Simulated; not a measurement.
# OH2, a composed functional: a self-consistent calculation at fixed positions

Program: an electronic-structure code (development build), plane waves with its own PAW datasets. The system is an isolated atom, molecule or cluster in a periodic box.

## Input

Lengths are in Å, energies in eV and positions fractional. Keys for the starting density, mixing and convergence are left out.

```yaml
crystal:
  lattice:
    - [11.811145, 0.0, 0.0]
    - [0.0, 12.065364, 0.0]
    - [0.0, 0.0, 13.019048]
  atoms:
    - { symbol: O, position: [0.517972028, 0.52812844, 0.491339725] }
    - { symbol: H, position: [0.488356925, 0.47187156, 0.437305559] }
    - { symbol: H, position: [0.482027972, 0.487356514, 0.562694441] }
kpoints:
  mp_grid: { grid: [1, 1, 1], shift: [0.0, 0.0, 0.0] }
magnetization:
  spin_polarized: false
scf:
  occupations: { method: fermi_dirac }
  lower_state_search: "off"
hamiltonian:
  pseudopotentials: { kind: paw }
  xc: { exchange: r2scan, correlation: pbe }
basis:
  ecutwfc: 500
```

## Result

- Free energy: -599.8592 eV per cell, -199.9531 eV per atom (its zero depends on the PAW datasets)
- Energy extrapolated to zero smearing: -599.8592 eV per cell
- Valence electrons: 8
- k-points at the start of the run: 1
- Spin: not polarised

Electrons near each atom are the smooth valence density's integral over a sphere (radii in Å: O 0.95, H 0.66). The spheres may overlap, only waves up to 11 Å⁻¹ are summed, and the values aren't ionic charges.

| Atom | Electrons |
|---|---|
| O 1 | 5.78 |
| H 2 | 0.90 |
| H 3 | 0.73 |

Long-wave Fourier components of the smooth valence density, as its integral over the cell times exp(-iG·r), in electrons:

| h k l | d, Å | Re | Im |
|---|---|---|---|
| 0 0 1 | 13.019 | -7.74 | -0.34 |
| 0 1 0 | 12.065 | -7.69 | 0.95 |
| 1 0 0 | 11.811 | -7.74 | 0.59 |
| 0 1 1 | 8.850 | 7.47 | -0.61 |
| 0 1 -1 | 8.850 | 7.39 | -1.27 |
| 1 0 1 | 8.748 | 7.52 | -0.25 |
| 1 0 -1 | 8.748 | 7.44 | -0.92 |
| 1 1 0 | 8.440 | 7.32 | -1.49 |
| 1 -1 0 | 8.440 | 7.56 | 0.35 |
| 1 1 1 | 7.082 | -7.16 | 1.17 |
| 1 1 -1 | 7.082 | -6.99 | 1.79 |
| 1 -1 1 | 7.082 | -7.31 | -0.67 |
| 1 -1 -1 | 7.082 | -7.31 | -0.02 |
| 0 0 2 | 6.510 | 7.00 | 0.65 |

This state isn't known to be the ground state.
